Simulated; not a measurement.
# Cl6Cu4Cs2, PBE: a self-consistent calculation at fixed positions

Program: an electronic-structure code (development build), plane waves with its own PAW datasets. The cell is strained, with displaced atoms. It was generated, and needn't be a real material.

## Input

Lengths are in Å, energies in eV and positions fractional. Keys for the starting density, mixing and convergence are left out.

```yaml
crystal:
  lattice:
    - [4.573596, 5.80156, -0.04201]
    - [4.570969, -5.799461, -0.021286]
    - [0.037417, 0.009786, -5.378967]
  atoms:
    - { symbol: Cl, position: [0.626005, 0.796389, 0.837095] }
    - { symbol: Cl, position: [0.38721, 0.195537, 0.236405] }
    - { symbol: Cl, position: [0.860339, 0.62446, 0.23047] }
    - { symbol: Cl, position: [0.189223, 0.398828, 0.734788] }
    - { symbol: Cu, position: [0.837003, 0.817233, 0.997833] }
    - { symbol: Cu, position: [0.159755, 0.145713, 0.522709] }
    - { symbol: Cu, position: [0.149025, 0.181407, 0.009351] }
    - { symbol: Cu, position: [0.834363, 0.831688, 0.547348] }
    - { symbol: Cs, position: [0.717622, 0.312047, 0.803268] }
    - { symbol: Cs, position: [0.339209, 0.669086, 0.287569] }
    - { symbol: Cl, position: [0.098718, 0.858001, 0.746314] }
    - { symbol: Cl, position: [0.868922, 0.127604, 0.288489] }
kpoints:
  mp_grid: { grid: [3, 3, 4], shift: [0.5, 0.0, 0.0] }
magnetization:
  spin_polarized: false
scf:
  occupations: { method: fermi_dirac }
  lower_state_search: "off"
hamiltonian:
  pseudopotentials: { kind: paw }
  xc: pbe
basis:
  ecutwfc: 420
```

## Result

- Free energy: -44326.9411 eV per cell, -3693.9118 eV per atom (its zero depends on the PAW datasets)
- Energy extrapolated to zero smearing: -44326.9411 eV per cell
- Valence electrons: 136
- k-points at the start of the run: 19
- Spin: not polarised

Electrons near each atom are the smooth valence density's integral over a sphere (radii in Å: Cl 1.28, Cu 1.40, Cs 1.40). The spheres may overlap, only waves up to 11 Å⁻¹ are summed, and the values aren't ionic charges.

| Atom | Electrons |
|---|---|
| Cl 1 | 7.01 |
| Cl 2 | 6.36 |
| Cl 3 | 6.57 |
| Cl 4 | 6.40 |
| Cu 5 | 20.11 |
| Cu 6 | 18.79 |
| Cu 7 | 18.81 |
| Cu 8 | 18.85 |
| Cs 9 | 6.72 |
| Cs 10 | 6.69 |
| Cl 11 | 6.35 |
| Cl 12 | 6.25 |

Long-wave Fourier components of the smooth valence density, as its integral over the cell times exp(-iG·r), in electrons:

| h k l | d, Å | Re | Im |
|---|---|---|---|
| 1 0 0 | 7.183 | 40.0 | 2.51 |
| 0 1 0 | 7.180 | 31.1 | 2.24 |
| 1 -1 0 | 5.801 | 67.8 | 1.11 |
| 0 0 1 | 5.379 | 3.58 | 5.93 |
| 1 1 0 | 4.572 | -29.8 | 0.51 |
| 1 0 1 | 4.333 | -4.39 | 10.5 |
| 0 1 1 | 4.323 | -8.70 | 3.23 |
| 0 1 -1 | 4.287 | 0.37 | -2.59 |
| 1 0 -1 | 4.278 | 2.22 | 0.18 |
| 1 -1 1 | 3.951 | -0.09 | 7.31 |
| 1 -1 -1 | 3.937 | 2.14 | -5.53 |
| 2 0 0 | 3.591 | -33.9 | 1.93 |
| 0 2 0 | 3.590 | -44.5 | -3.18 |
| 2 -1 0 | 3.562 | 37.6 | -3.73 |

This state isn't known to be the ground state.
